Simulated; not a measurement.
# Ru3B2Th, PBE: a self-consistent calculation at fixed positions

Program: an electronic-structure code (development build), plane waves with its own PAW datasets. The cell is strained, with displaced atoms. It was generated, and needn't be a real material.

## Input

Lengths are in Å, energies in eV and positions fractional. Keys for the starting density, mixing and convergence are left out.

```yaml
crystal:
  lattice:
    - [5.48536, 0.004346, 0.000766]
    - [-2.738917, 4.789065, 0.021837]
    - [0.000426, 0.014249, 3.103834]
  atoms:
    - { symbol: Ru, position: [0.494783, 0.999002, 0.510484] }
    - { symbol: Ru, position: [0.506936, 0.49221, 0.494993] }
    - { symbol: Ru, position: [0.994086, 0.51799, 0.51415] }
    - { symbol: B, position: [0.335728, 0.655211, 0.99737] }
    - { symbol: B, position: [0.646758, 0.321851, 0.005612] }
    - { symbol: Th, position: [0.998069, 0.004015, 0.999914] }
kpoints:
  mp_grid: { grid: [4, 4, 6], shift: [0.5, 0.0, 0.5] }
magnetization:
  spin_polarized: false
scf:
  occupations: { method: fermi_dirac }
  lower_state_search: "off"
hamiltonian:
  pseudopotentials: { kind: paw }
  xc: pbe
basis:
  ecutwfc: 420
```

## Result

- Free energy: -31184.4376 eV per cell, -5197.4063 eV per atom (its zero depends on the PAW datasets)
- Energy extrapolated to zero smearing: -31184.3715 eV per cell
- Valence electrons: 66
- k-points at the start of the run: 48
- Spin: not polarised

Electrons near each atom are the smooth valence density's integral over a sphere (radii in Å: Ru 1.40, B 1.15, Th 1.40). The spheres may overlap, only waves up to 11 Å⁻¹ are summed, and the values aren't ionic charges.

| Atom | Electrons |
|---|---|
| Ru 1 | 15.52 |
| Ru 2 | 15.61 |
| Ru 3 | 15.47 |
| B 4 | 3.00 |
| B 5 | 3.16 |
| Th 6 | 8.72 |

Long-wave Fourier components of the smooth valence density, as its integral over the cell times exp(-iG·r), in electrons:

| h k l | d, Å | Re | Im |
|---|---|---|---|
| 0 1 0 | 4.791 | -7.61 | 0.56 |
| 1 0 0 | 4.764 | -7.96 | 0.58 |
| 1 -1 0 | 4.757 | -7.36 | -3.18 |
| 0 0 1 | 3.104 | -22.8 | 1.21 |
| 1 1 0 | 2.762 | -3.53 | 0.66 |
| 1 -2 0 | 2.758 | -3.74 | 3.37 |
| 2 -1 0 | 2.743 | -3.36 | 0.32 |
| 0 1 1 | 2.616 | 9.84 | -0.65 |
| 1 0 1 | 2.606 | 9.95 | 0.05 |
| 1 -1 -1 | 2.605 | 9.97 | 3.91 |
| 1 0 -1 | 2.595 | 9.78 | -0.90 |
| 1 -1 1 | 2.594 | 10.0 | 0.80 |
| 0 1 -1 | 2.594 | 10.0 | -0.82 |
| 0 2 0 | 2.396 | 23.6 | -1.06 |

This state isn't known to be the ground state.
